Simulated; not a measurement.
# Bi4Zn2, PBE: a self-consistent calculation at fixed positions

Program: an electronic-structure code (development build), plane waves with its own PAW datasets. The cell is a known structure type with other elements put in, at an estimated volume. It was generated, and needn't be a real material.

## Input

Lengths are in Å, energies in eV and positions fractional. Keys for the starting density, mixing and convergence are left out.

```yaml
crystal:
  lattice:
    - [0.0, 0.0, 5.660147]
    - [5.650768, 0.0, 0.0]
    - [2.825384, 5.306564, -2.830074]
  atoms:
    - { symbol: Bi, position: [0.11811, 0.1032, 0.23622] }
    - { symbol: Bi, position: [0.88189, 0.8968, 0.76378] }
    - { symbol: Bi, position: [0.38189, 0.33942, 0.76378] }
    - { symbol: Bi, position: [0.61811, 0.66058, 0.23622] }
    - { symbol: Zn, position: [0.25, 0.0, 0.0] }
    - { symbol: Zn, position: [0.75, 0.0, 0.0] }
kpoints:
  mp_grid: { grid: [4, 4, 4], shift: [0.0, 0.0, 0.5] }
magnetization:
  spin_polarized: false
scf:
  occupations: { method: fermi_dirac }
  lower_state_search: "off"
hamiltonian:
  pseudopotentials: { kind: paw }
  xc: pbe
basis:
  ecutwfc: 420
```

## Result

- Free energy: -56214.0414 eV per cell, -9369.0069 eV per atom (its zero depends on the PAW datasets)
- Energy extrapolated to zero smearing: -56213.9847 eV per cell
- Valence electrons: 84
- k-points at the start of the run: 17
- Spin: not polarised

Electrons near each atom are the smooth valence density's integral over a sphere (radii in Å: Bi 1.40, Zn 1.40). The spheres may overlap, only waves up to 11 Å⁻¹ are summed, and the values aren't ionic charges.

| Atom | Electrons |
|---|---|
| Bi 1 | 13.08 |
| Bi 2 | 13.08 |
| Bi 3 | 13.08 |
| Bi 4 | 13.08 |
| Zn 5 | 12.65 |
| Zn 6 | 12.65 |

Long-wave Fourier components of the smooth valence density, as its integral over the cell times exp(-iG·r), in electrons:

| h k l | d, Å | Re | Im |
|---|---|---|---|
| 0 0 1 | 5.307 | 25.1 | 0.00 |
| 0 1 0 | 4.988 | 26.8 | 0.00 |
| 0 1 1 | 4.988 | 26.8 | 0.00 |
| 1 1 -1 | 3.194 | 32.9 | 0.00 |
| 1 -1 -2 | 3.194 | -32.9 | 0.00 |
| 1 1 1 | 3.194 | -32.9 | 0.00 |
| 1 -1 0 | 3.194 | 32.9 | 0.00 |
| 0 1 2 | 2.998 | 13.5 | 0.00 |
| 0 1 -1 | 2.998 | 13.5 | 0.00 |
| 2 0 -1 | 2.830 | 13.1 | 0.00 |
| 0 2 1 | 2.825 | -11.3 | 0.00 |
| 0 0 2 | 2.653 | -11.2 | 0.00 |
| 2 0 0 | 2.497 | -12.9 | 0.00 |
| 2 0 -2 | 2.497 | -12.9 | 0.00 |

This state isn't known to be the ground state.
